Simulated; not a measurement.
# RuMn3N, r2SCAN: a self-consistent calculation at fixed positions

Program: an electronic-structure code (development build), plane waves with its own PAW datasets. The cell is a known structure type with other elements put in, then strained and with its atoms displaced. It was generated, and needn't be a real material.

## Input

Lengths are in Å, energies in eV and positions fractional. Keys for the starting density, mixing and convergence are left out.

```yaml
crystal:
  lattice:
    - [3.812695, -0.001762, 0.030884]
    - [-0.001762, 3.849771, -0.011999]
    - [0.030884, -0.011999, 3.782244]
  atoms:
    - { symbol: Ru, position: [0.984308, 0.991035, 0.018709] }
    - { symbol: Mn, position: [0.005216, 0.574639, 0.459668] }
    - { symbol: Mn, position: [0.474827, 0.047393, 0.508212] }
    - { symbol: Mn, position: [0.475982, 0.494761, 0.082319] }
    - { symbol: "N", position: [0.465791, 0.551837, 0.513877] }
kpoints:
  mp_grid: { grid: [5, 5, 5], shift: [0.5, 0.5, 0.5] }
magnetization:
  spin_polarized: false
scf:
  occupations: { method: gaussian, width: 0.097 }
  lower_state_search: "off"
hamiltonian:
  pseudopotentials: { kind: paw }
  xc: r2scan
basis:
  ecutwfc: 500
```

## Result

- Free energy: -17985.2343 eV per cell, -3597.0469 eV per atom (its zero depends on the PAW datasets)
- Energy extrapolated to zero smearing: -17985.2183 eV per cell
- Valence electrons: 66
- k-points at the start of the run: 63
- Spin: not polarised

Electrons near each atom are the smooth valence density's integral over a sphere (radii in Å: Ru 1.40, Mn 1.40, N 1.02). The spheres may overlap, only waves up to 11 Å⁻¹ are summed, and the values aren't ionic charges.

| Atom | Electrons |
|---|---|
| Ru 1 | 15.24 |
| Mn 2 | 15.61 |
| Mn 3 | 15.29 |
| Mn 4 | 15.80 |
| N 5 | 5.49 |

Long-wave Fourier components of the smooth valence density, as its integral over the cell times exp(-iG·r), in electrons:

| h k l | d, Å | Re | Im |
|---|---|---|---|
| 0 1 0 | 3.850 | -3.08 | 3.39 |
| 1 0 0 | 3.812 | -3.74 | -3.73 |
| 0 0 1 | 3.782 | -5.26 | -9.27 |
| 1 -1 0 | 2.710 | 3.38 | -5.34 |
| 1 1 0 | 2.708 | 3.00 | 8.90 |
| 1 0 1 | 2.707 | 2.80 | 2.66 |
| 0 1 -1 | 2.706 | 1.10 | -8.43 |
| 0 1 1 | 2.689 | 3.13 | 4.07 |
| 1 0 -1 | 2.663 | 3.85 | 1.50 |
| 1 -1 1 | 2.220 | 26.0 | 3.63 |
| 1 1 1 | 2.209 | 28.1 | -5.60 |
| 1 1 -1 | 2.194 | 24.2 | 0.81 |
| 1 -1 -1 | 2.186 | 26.2 | 9.89 |
| 0 2 0 | 1.925 | 24.2 | -9.93 |

This state isn't known to be the ground state.
